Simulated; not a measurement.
# ZnAl5Se4Pd2La, r2SCAN: a self-consistent calculation at fixed positions

Program: an electronic-structure code (development build), plane waves with its own PAW datasets. The cell is a stack of two films. It was generated, and needn't be a real material.

## Input

Lengths are in Å, energies in eV and positions fractional. Keys for the starting density, mixing and convergence are left out.

```yaml
crystal:
  lattice:
    - [5.410478, 0.004088, 0.027424]
    - [-2.709275, -5.368124, -0.041345]
    - [0.047848, 0.048815, 9.49626]
  atoms:
    - { symbol: Zn, position: [0.689913, 0.507595, 0.142386] }
    - { symbol: Al, position: [0.993214, 0.114687, 0.289094] }
    - { symbol: Se, position: [0.884522, 0.40879, 0.368851] }
    - { symbol: Se, position: [0.590149, 0.820517, 0.213581] }
    - { symbol: Se, position: [0.286258, 0.188838, 0.072576] }
    - { symbol: Se, position: [0.215255, 0.024915, 0.502429] }
    - { symbol: Al, position: [0.300366, 0.721085, 0.430727] }
    - { symbol: Pd, position: [0.754478, 0.681062, 0.885266] }
    - { symbol: Pd, position: [0.435713, 0.016521, 0.88864] }
    - { symbol: La, position: [0.089658, 0.345368, 0.887897] }
    - { symbol: Al, position: [0.089364, 0.848704, 0.697416] }
    - { symbol: Al, position: [0.588436, 0.845065, 0.689718] }
    - { symbol: Al, position: [0.585444, 0.335608, 0.687857] }
kpoints:
  mp_grid: { grid: [4, 4, 2], shift: [0.0, 0.0, 0.5] }
magnetization:
  spin_polarized: false
scf:
  occupations: { method: fermi_dirac }
  lower_state_search: "off"
hamiltonian:
  pseudopotentials: { kind: paw }
  xc: r2scan
basis:
  ecutwfc: 500
```

## Result

- Free energy: -48179.5619 eV per cell, -3706.1201 eV per atom (its zero depends on the PAW datasets)
- Energy extrapolated to zero smearing: -48179.4728 eV per cell
- Valence electrons: 138
- k-points at the start of the run: 16
- Spin: not polarised

Electrons near each atom are the smooth valence density's integral over a sphere (radii in Å: Zn 1.40, Al 1.40, Se 1.40, Pd 1.40, La 1.40). The spheres may overlap, only waves up to 11 Å⁻¹ are summed, and the values aren't ionic charges.

| Atom | Electrons |
|---|---|
| Zn 1 | 11.56 |
| Al 2 | 2.46 |
| Se 3 | 15.32 |
| Se 4 | 15.33 |
| Se 5 | 15.60 |
| Se 6 | 15.53 |
| Al 7 | 2.46 |
| Pd 8 | 17.42 |
| Pd 9 | 17.53 |
| La 10 | 8.33 |
| Al 11 | 2.68 |
| Al 12 | 2.23 |
| Al 13 | 1.97 |

Long-wave Fourier components of the smooth valence density, as its integral over the cell times exp(-iG·r), in electrons:

| h k l | d, Å | Re | Im |
|---|---|---|---|
| 0 0 1 | 9.495 | 26.6 | -9.16 |
| 0 1 0 | 5.366 | 9.57 | -1.22 |
| 1 -1 0 | 4.834 | 8.34 | -25.0 |
| 1 0 0 | 4.828 | -13.0 | 4.24 |
| 0 0 2 | 4.748 | 8.14 | 21.8 |
| 0 1 -1 | 4.692 | 1.58 | -9.37 |
| 0 1 1 | 4.651 | -7.11 | 13.5 |
| 1 -1 1 | 4.332 | 25.4 | -1.77 |
| 1 0 1 | 4.311 | -11.8 | 8.26 |
| 1 0 -1 | 4.296 | -32.3 | 6.59 |
| 1 -1 -1 | 4.284 | 9.28 | -1.82 |
| 0 1 -2 | 3.574 | 15.9 | -14.0 |
| 0 1 2 | 3.538 | 9.27 | -19.9 |
| 1 -1 2 | 3.411 | 7.11 | -48.0 |

This state isn't known to be the ground state.
